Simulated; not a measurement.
# Hg3TbGe2Ag8, r2SCAN: a self-consistent calculation at fixed positions

Program: an electronic-structure code (development build), plane waves with its own PAW datasets. The cell is a stack of two films. It was generated, and needn't be a real material.

## Input

Lengths are in Å, energies in eV and positions fractional. Keys for the starting density, mixing and convergence are left out.

```yaml
crystal:
  lattice:
    - [4.740578, -0.055373, 0.019257]
    - [0.055373, -4.831477, -0.067465]
    - [0.060024, 0.210293, 15.668982]
  atoms:
    - { symbol: Hg, position: [0.784319, 0.509852, 0.076015] }
    - { symbol: Hg, position: [0.256293, 0.515984, 0.223352] }
    - { symbol: Hg, position: [0.267132, 0.032727, 0.071927] }
    - { symbol: Tb, position: [0.791083, 0.002523, 0.220069] }
    - { symbol: Ge, position: [0.194737, 0.98747, 0.467267] }
    - { symbol: Ge, position: [0.219685, 0.998738, 0.819325] }
    - { symbol: Ag, position: [0.438016, 0.249783, 0.562916] }
    - { symbol: Ag, position: [0.458485, 0.248425, 0.909687] }
    - { symbol: Ag, position: [0.954573, 0.254449, 0.388041] }
    - { symbol: Ag, position: [0.960421, 0.228622, 0.729327] }
    - { symbol: Ag, position: [0.459024, 0.742321, 0.388993] }
    - { symbol: Ag, position: [0.454815, 0.741159, 0.731629] }
    - { symbol: Ag, position: [0.939107, 0.740755, 0.562462] }
    - { symbol: Ag, position: [0.940647, 0.754152, 0.909011] }
kpoints:
  mp_grid: { grid: [4, 4, 2], shift: [0.5, 0.0, 0.0] }
magnetization:
  spin_polarized: false
scf:
  occupations: { method: methfessel_paxton, width: 0.0363 }
hamiltonian:
  pseudopotentials: { kind: paw }
  xc: r2scan
basis:
  ecutwfc: 500
```

## Result

- Free energy: -120862.3443 eV per cell, -8633.0246 eV per atom (its zero depends on the PAW datasets)
- Energy extrapolated to zero smearing: -120862.3448 eV per cell
- Valence electrons: 259
- k-points at the start of the run: 16
- Spin: not polarised

Electrons near each atom are the smooth valence density's integral over a sphere (radii in Å: Hg 1.40, Tb 1.40, Ge 1.40, Ag 1.40). The spheres may overlap, only waves up to 11 Å⁻¹ are summed, and the values aren't ionic charges.

| Atom | Electrons |
|---|---|
| Hg 1 | 18.55 |
| Hg 2 | 18.57 |
| Hg 3 | 18.54 |
| Tb 4 | 16.69 |
| Ge 5 | 14.08 |
| Ge 6 | 13.99 |
| Ag 7 | 18.00 |
| Ag 8 | 18.13 |
| Ag 9 | 18.22 |
| Ag 10 | 18.07 |
| Ag 11 | 18.26 |
| Ag 12 | 18.15 |
| Ag 13 | 17.99 |
| Ag 14 | 18.02 |

Long-wave Fourier components of the smooth valence density, as its integral over the cell times exp(-iG·r), in electrons:

| h k l | d, Å | Re | Im |
|---|---|---|---|
| 0 0 1 | 15.664 | -2.05 | 2.05 |
| 0 0 2 | 7.832 | 3.68 | 6.69 |
| 0 0 3 | 5.221 | -20.8 | -11.6 |
| 0 1 0 | 4.829 | 21.9 | 0.20 |
| 1 0 0 | 4.739 | 10.8 | -23.5 |
| 0 1 -1 | 4.651 | -4.76 | -14.7 |
| 0 1 1 | 4.580 | -4.23 | 9.52 |
| 1 0 1 | 4.547 | 5.02 | 3.80 |
| 1 0 -1 | 4.526 | -7.95 | 9.48 |
| 0 1 -2 | 4.162 | 5.40 | -15.4 |
| 1 0 2 | 4.070 | 10.6 | -0.59 |
| 0 1 2 | 4.061 | 1.09 | 11.3 |
| 1 0 -2 | 4.040 | -11.1 | -0.06 |
| 0 0 4 | 3.916 | -2.28 | 3.74 |

This state isn't known to be the ground state.
